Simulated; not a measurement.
# S8TlCr5, a composed functional: a self-consistent calculation at fixed positions

Program: an electronic-structure code (development build), plane waves with its own PAW datasets. The cell is a known structure type with other elements put in, then strained and with its atoms displaced. It was generated, and needn't be a real material.

## Input

Lengths are in Å, energies in eV and positions fractional. Keys for the starting density, mixing and convergence are left out.

```yaml
crystal:
  lattice:
    - [0.029259, 3.344813, -0.002247]
    - [8.578806, -1.596822, 0.043505]
    - [2.082068, 0.024111, -8.01667]
  atoms:
    - { symbol: S, position: [0.237755, 0.479609, 0.860964] }
    - { symbol: S, position: [0.793245, 0.525801, 0.158574] }
    - { symbol: Tl, position: [0.53502, 0.005133, 0.50944] }
    - { symbol: S, position: [0.148164, 0.325005, 0.515088] }
    - { symbol: S, position: [0.831008, 0.65509, 0.474798] }
    - { symbol: S, position: [0.075949, 0.161903, 0.164883] }
    - { symbol: S, position: [0.950984, 0.829166, 0.833672] }
    - { symbol: S, position: [0.572527, 0.140046, 0.855973] }
    - { symbol: S, position: [0.413106, 0.85181, 0.158838] }
    - { symbol: Cr, position: [0.299738, 0.588564, 0.343687] }
    - { symbol: Cr, position: [0.725376, 0.407527, 0.664642] }
    - { symbol: Cr, position: [0.333743, 0.685728, 0.981304] }
    - { symbol: Cr, position: [0.644576, 0.316149, 0.014883] }
    - { symbol: Cr, position: [0.045895, 0.017595, 0.99059] }
kpoints:
  mp_grid: { grid: [6, 2, 3], shift: [0.0, 0.5, 0.5] }
magnetization:
  spin_polarized: false
scf:
  occupations: { method: fermi_dirac, width: 0.0191 }
  lower_state_search: "off"
hamiltonian:
  pseudopotentials: { kind: paw }
  xc:
    exchange: { pbe: { weight: 1.0, kappa: 0.649, mu: 0.1901 } }
    correlation: pbe
basis:
  ecutwfc: 420
```

## Result

- Free energy: -35387.9606 eV per cell, -2527.7115 eV per atom (its zero depends on the PAW datasets)
- Energy extrapolated to zero smearing: -35387.9453 eV per cell
- Valence electrons: 131
- k-points at the start of the run: 18
- Spin: not polarised

Electrons near each atom are the smooth valence density's integral over a sphere (radii in Å: S 1.32, Tl 1.40, Cr 1.40). The spheres may overlap, only waves up to 11 Å⁻¹ are summed, and the values aren't ionic charges.

| Atom | Electrons |
|---|---|
| S 1 | 5.58 |
| S 2 | 5.52 |
| Tl 3 | 11.15 |
| S 4 | 5.44 |
| S 5 | 5.62 |
| S 6 | 5.57 |
| S 7 | 5.54 |
| S 8 | 5.79 |
| S 9 | 5.49 |
| Cr 10 | 14.02 |
| Cr 11 | 13.67 |
| Cr 12 | 14.02 |
| Cr 13 | 13.93 |
| Cr 14 | 14.38 |

Long-wave Fourier components of the smooth valence density, as its integral over the cell times exp(-iG·r), in electrons:

| h k l | d, Å | Re | Im |
|---|---|---|---|
| 0 1 0 | 8.327 | -11.9 | -1.87 |
| 0 0 1 | 8.027 | 20.8 | 1.14 |
| 0 1 1 | 6.657 | 18.6 | 0.55 |
| 0 1 -1 | 5.176 | -1.84 | -2.33 |
| 0 2 0 | 4.164 | 11.9 | -3.68 |
| 0 2 1 | 4.136 | -30.6 | -0.92 |
| 0 1 2 | 4.024 | -1.33 | -3.08 |
| 0 0 2 | 4.013 | 30.6 | 2.21 |
| 0 2 -1 | 3.372 | 3.59 | -1.73 |
| 0 2 2 | 3.329 | 18.1 | -3.11 |
| 0 1 -2 | 3.310 | 26.9 | -0.92 |
| 1 0 0 | 3.289 | -8.85 | -2.21 |
| 1 -1 0 | 3.268 | -13.0 | -1.21 |
| 1 0 1 | 3.099 | -7.80 | -4.56 |

This state isn't known to be the ground state.
